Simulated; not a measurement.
# Ge8Mo4, r2SCAN: a self-consistent calculation at fixed positions

Program: an electronic-structure code (development build), plane waves with its own PAW datasets. The cell is a crystal's, with a point defect. It was generated, and needn't be a real material.

## Input

Lengths are in Å, energies in eV and positions fractional. Keys for the starting density, mixing and convergence are left out.

```yaml
crystal:
  lattice:
    - [6.393358, 0.060456, 0.002207]
    - [0.032892, 3.458955, -0.004408]
    - [0.002986, -0.010961, 8.698265]
  atoms:
    - { symbol: Ge, position: [0.859989, 0.336681, 0.029292] }
    - { symbol: Ge, position: [0.641883, 0.751911, 0.575923] }
    - { symbol: Ge, position: [0.374313, 0.227678, 0.467969] }
    - { symbol: Ge, position: [0.089125, 0.746754, 0.975647] }
    - { symbol: Mo, position: [0.240257, 0.234281, 0.171647] }
    - { symbol: Mo, position: [0.231199, 0.734371, 0.710766] }
    - { symbol: Mo, position: [0.704963, 0.250244, 0.335309] }
    - { symbol: Ge, position: [0.785103, 0.728801, 0.837685] }
    - { symbol: Ge, position: [0.900913, 0.271963, 0.686797] }
    - { symbol: Mo, position: [0.595627, 0.722151, 0.133799] }
    - { symbol: Ge, position: [0.43315, 0.260191, 0.844819] }
    - { symbol: Ge, position: [0.068319, 0.737694, 0.351304] }
kpoints:
  mp_grid: { grid: [3, 5, 2], shift: [0.5, 0.0, 0.5] }
magnetization:
  spin_polarized: false
scf:
  occupations: { method: fermi_dirac }
  lower_state_search: "off"
hamiltonian:
  pseudopotentials: { kind: paw }
  xc: r2scan
basis:
  ecutwfc: 500
```

## Result

- Free energy: -54283.7663 eV per cell, -4523.6472 eV per atom (its zero depends on the PAW datasets)
- Energy extrapolated to zero smearing: -54283.6728 eV per cell
- Valence electrons: 168
- k-points at the start of the run: 15
- Spin: not polarised

Electrons near each atom are the smooth valence density's integral over a sphere (radii in Å: Ge 1.40, Mo 1.40). The spheres may overlap, only waves up to 11 Å⁻¹ are summed, and the values aren't ionic charges.

| Atom | Electrons |
|---|---|
| Ge 1 | 13.97 |
| Ge 2 | 13.29 |
| Ge 3 | 13.22 |
| Ge 4 | 13.80 |
| Mo 5 | 12.78 |
| Mo 6 | 12.80 |
| Mo 7 | 12.79 |
| Ge 8 | 13.88 |
| Ge 9 | 13.45 |
| Mo 10 | 12.80 |
| Ge 11 | 13.17 |
| Ge 12 | 12.99 |

Long-wave Fourier components of the smooth valence density, as its integral over the cell times exp(-iG·r), in electrons:

| h k l | d, Å | Re | Im |
|---|---|---|---|
| 0 0 1 | 8.698 | 7.72 | 7.22 |
| 1 0 0 | 6.393 | 3.73 | 7.47 |
| 1 0 1 | 5.153 | 8.24 | 4.68 |
| 1 0 -1 | 5.149 | 17.9 | 0.69 |
| 0 0 2 | 4.349 | -3.06 | 3.44 |
| 1 0 2 | 3.597 | 2.09 | 5.35 |
| 1 0 -2 | 3.595 | -4.64 | -0.84 |
| 0 1 0 | 3.458 | -10.0 | 1.53 |
| 0 1 -1 | 3.217 | 1.71 | 5.56 |
| 0 1 1 | 3.211 | -16.3 | 1.49 |
| 2 0 0 | 3.196 | -12.5 | -0.36 |
| 1 1 0 | 3.066 | -8.26 | 4.92 |
| 1 -1 0 | 3.018 | -1.39 | -18.8 |
| 2 0 1 | 3.001 | -21.0 | 2.70 |

This state isn't known to be the ground state.
